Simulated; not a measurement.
# Cd10K4, PBE: a self-consistent calculation at fixed positions

Program: an electronic-structure code (development build), plane waves with its own PAW datasets. The cell is a known structure type with other elements put in, then strained and with its atoms displaced. It was generated, and needn't be a real material.

## Input

Lengths are in Å, energies in eV and positions fractional. Keys for the starting density, mixing and convergence are left out.

```yaml
crystal:
  lattice:
    - [7.19438, 0.039593, 0.047884]
    - [0.041481, 7.658613, 0.058714]
    - [-3.192695, 0.033883, 6.580914]
  atoms:
    - { symbol: Cd, position: [0.297299, 0.109393, 0.055189] }
    - { symbol: Cd, position: [0.692057, 0.627984, 0.442913] }
    - { symbol: Cd, position: [0.689567, 0.858201, 0.953292] }
    - { symbol: Cd, position: [0.347299, 0.381044, 0.584537] }
    - { symbol: Cd, position: [0.398295, 0.402694, 0.253715] }
    - { symbol: Cd, position: [0.592699, 0.878227, 0.215809] }
    - { symbol: Cd, position: [0.608857, 0.615361, 0.754233] }
    - { symbol: Cd, position: [0.418276, 0.110044, 0.764149] }
    - { symbol: K, position: [0.19787, 0.839967, 0.422417] }
    - { symbol: K, position: [0.832353, 0.34767, 0.084553] }
    - { symbol: K, position: [0.82241, 0.14402, 0.571493] }
    - { symbol: K, position: [0.17368, 0.679333, 0.925011] }
    - { symbol: Cd, position: [0.996696, 0.997199, 0.004113] }
    - { symbol: Cd, position: [0.014536, 0.482443, 0.509663] }
kpoints:
  mp_grid: { grid: [3, 3, 3], shift: [0.5, 0.0, 0.5] }
magnetization:
  spin_polarized: false
scf:
  occupations: { method: fermi_dirac }
  lower_state_search: "off"
hamiltonian:
  pseudopotentials: { kind: paw }
  xc: pbe
basis:
  ecutwfc: 420
```

## Result

- Free energy: -88685.8554 eV per cell, -6334.7040 eV per atom (its zero depends on the PAW datasets)
- Energy extrapolated to zero smearing: -88685.7608 eV per cell
- Valence electrons: 236
- k-points at the start of the run: 14
- Spin: not polarised

Electrons near each atom are the smooth valence density's integral over a sphere (radii in Å: Cd 1.40, K 1.40). The spheres may overlap, only waves up to 11 Å⁻¹ are summed, and the values aren't ionic charges.

| Atom | Electrons |
|---|---|
| Cd 1 | 19.23 |
| Cd 2 | 19.14 |
| Cd 3 | 19.42 |
| Cd 4 | 19.25 |
| Cd 5 | 18.89 |
| Cd 6 | 19.14 |
| Cd 7 | 19.11 |
| Cd 8 | 18.99 |
| K 9 | 7.90 |
| K 10 | 7.90 |
| K 11 | 7.89 |
| K 12 | 7.92 |
| Cd 13 | 19.29 |
| Cd 14 | 19.09 |

Long-wave Fourier components of the smooth valence density, as its integral over the cell times exp(-iG·r), in electrons:

| h k l | d, Å | Re | Im |
|---|---|---|---|
| 0 1 0 | 7.658 | -0.61 | 5.53 |
| 0 0 1 | 6.601 | 7.16 | 2.23 |
| 1 0 0 | 6.493 | -39.4 | 1.52 |
| 1 0 -1 | 6.134 | 0.99 | 3.49 |
| 0 1 1 | 5.038 | 72.7 | 3.74 |
| 1 1 0 | 4.993 | -45.0 | -4.26 |
| 0 1 -1 | 4.962 | 65.5 | 7.67 |
| 1 -1 0 | 4.912 | 50.5 | 1.26 |
| 1 1 -1 | 4.791 | 1.81 | -2.01 |
| 1 -1 -1 | 4.785 | -0.36 | -0.65 |
| 1 0 1 | 3.870 | -0.53 | -2.05 |
| 0 2 0 | 3.829 | 31.6 | 3.90 |
| 1 0 -2 | 3.644 | 82.4 | 0.83 |
| 2 0 -1 | 3.589 | -2.45 | -9.07 |

This state isn't known to be the ground state.
